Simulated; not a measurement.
# MoB2, r2SCAN: a self-consistent calculation at fixed positions

Program: an electronic-structure code (development build), plane waves with its own PAW datasets. The cell matches entry 1510763 of the Crystallography Open Database, at 1.003 times its volume per atom.

## Input

Lengths are in Å, energies in eV and positions fractional. Keys for the starting density, mixing and convergence are left out.

```yaml
crystal:
  lattice:
    - [1.520953, 2.634366, 0.0]
    - [-1.520953, 2.634366, 0.0]
    - [0.0, 0.0, 3.05792]
  atoms:
    - { symbol: Mo, position: [0.0, 0.0, 0.0] }
    - { symbol: B, position: [0.3333, 0.3334, 0.5] }
    - { symbol: B, position: [0.6666, 0.6667, 0.5] }
kpoints:
  mp_grid: { grid: [7, 7, 6], shift: [0.0, 0.0, 0.0] }
magnetization:
  spin_polarized: false
scf:
  occupations: { method: fermi_dirac }
  lower_state_search: "off"
hamiltonian:
  pseudopotentials: { kind: paw }
  xc: r2scan
basis:
  ecutwfc: 500
```

## Result

- Free energy: -5281.3830 eV per cell, -1760.4610 eV per atom (its zero depends on the PAW datasets)
- Energy extrapolated to zero smearing: -5281.3649 eV per cell
- Valence electrons: 20
- k-points at the start of the run: 64
- Spin: not polarised

Electrons near each atom are the smooth valence density's integral over a sphere (radii in Å: Mo 1.40, B 1.15). The spheres may overlap, only waves up to 11 Å⁻¹ are summed, and the values aren't ionic charges.

| Atom | Electrons |
|---|---|
| Mo 1 | 13.32 |
| B 2 | 3.64 |
| B 3 | 3.64 |

Long-wave Fourier components of the smooth valence density, as its integral over the cell times exp(-iG·r), in electrons:

| h k l | d, Å | Re | Im |
|---|---|---|---|
| 0 0 1 | 3.058 | 5.01 | 0.00 |
| 0 1 0 | 2.634 | 5.51 | 0.00 |
| 1 0 0 | 2.634 | 5.51 | 0.00 |
| 1 1 0 | 2.634 | 5.51 | 0.00 |
| 0 1 1 | 1.996 | 4.85 | 0.00 |
| 0 1 -1 | 1.996 | 4.85 | 0.00 |
| 1 0 1 | 1.996 | 4.85 | 0.00 |
| 1 0 -1 | 1.996 | 4.85 | 0.00 |
| 1 1 1 | 1.996 | 4.85 | 0.00 |
| 1 1 -1 | 1.996 | 4.85 | 0.00 |
| 0 0 2 | 1.529 | 2.47 | 0.00 |
| 1 -1 0 | 1.521 | 2.36 | 0.00 |
| 1 2 0 | 1.521 | 2.36 | 0.00 |
| 2 1 0 | 1.521 | 2.36 | 0.00 |

This state isn't known to be the ground state.
